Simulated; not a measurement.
# Ag2O4Al2, a composed functional: a self-consistent calculation at fixed positions

Program: an electronic-structure code (development build), plane waves with its own PAW datasets. The cell is disordered. It was generated, and needn't be a real material.

## Input

Lengths are in Å, energies in eV and positions fractional. Keys for the starting density, mixing and convergence are left out.

```yaml
crystal:
  lattice:
    - [4.546019, 0.962583, -0.341624]
    - [1.215257, 4.508037, -0.912762]
    - [0.627352, -0.433443, 4.889912]
  atoms:
    - { symbol: Ag, position: [0.004973, 0.674125, 0.378179] }
    - { symbol: Ag, position: [0.320302, 0.99973, 0.068948] }
    - { symbol: O, position: [0.617654, 0.46136, 0.326204] }
    - { symbol: O, position: [0.228108, 0.010569, 0.528163] }
    - { symbol: O, position: [0.565121, 0.532698, 0.694934] }
    - { symbol: O, position: [0.430595, 0.254281, 0.527307] }
    - { symbol: Al, position: [0.002445, 0.495451, 0.838094] }
    - { symbol: Al, position: [0.765177, 0.1303, 0.872488] }
kpoints:
  mp_grid: { grid: [5, 5, 4], shift: [0.5, 0.5, 0.0] }
magnetization:
  spin_polarized: false
scf:
  occupations: { method: fermi_dirac }
  lower_state_search: "off"
hamiltonian:
  pseudopotentials: { kind: paw }
  xc: { exchange: r2scan, correlation: pbe }
basis:
  ecutwfc: 500
```

## Result

- Free energy: -18549.4154 eV per cell, -2318.6769 eV per atom (its zero depends on the PAW datasets)
- Energy extrapolated to zero smearing: -18549.3850 eV per cell
- Valence electrons: 68
- k-points at the start of the run: 51
- Spin: not polarised

Electrons near each atom are the smooth valence density's integral over a sphere (radii in Å: Ag 1.40, O 0.95, Al 1.40). The spheres may overlap, only waves up to 11 Å⁻¹ are summed, and the values aren't ionic charges.

| Atom | Electrons |
|---|---|
| Ag 1 | 18.09 |
| Ag 2 | 18.11 |
| O 3 | 5.46 |
| O 4 | 5.56 |
| O 5 | 5.60 |
| O 6 | 5.53 |
| Al 7 | 2.34 |
| Al 8 | 2.16 |

Long-wave Fourier components of the smooth valence density, as the integral over the cell of the density times exp(-iG·r), in electrons:

| h k l | d, Å | Re | Im |
|---|---|---|---|
| 0 0 1 | 4.737 | -9.96 | -13.3 |
| 1 0 0 | 4.082 | -2.37 | -14.6 |
| 0 1 0 | 4.048 | 2.87 | 6.96 |
| 1 1 0 | 3.991 | -6.09 | -5.25 |
| 0 1 -1 | 3.637 | 8.59 | -3.20 |
| 1 0 1 | 3.383 | -11.8 | -13.9 |
| 1 1 -1 | 3.252 | -6.38 | -22.8 |
| 1 1 1 | 2.885 | 1.03 | -10.3 |
| 1 0 -1 | 2.866 | -4.27 | 1.90 |
| 0 1 1 | 2.716 | 19.9 | -3.91 |
| 1 -1 1 | 2.379 | -15.7 | 13.6 |
| 0 0 2 | 2.369 | 8.76 | 0.78 |
| 0 1 -2 | 2.362 | 24.0 | 11.0 |
| 1 -1 0 | 2.361 | -1.57 | -28.5 |

This state isn't known to be the ground state.
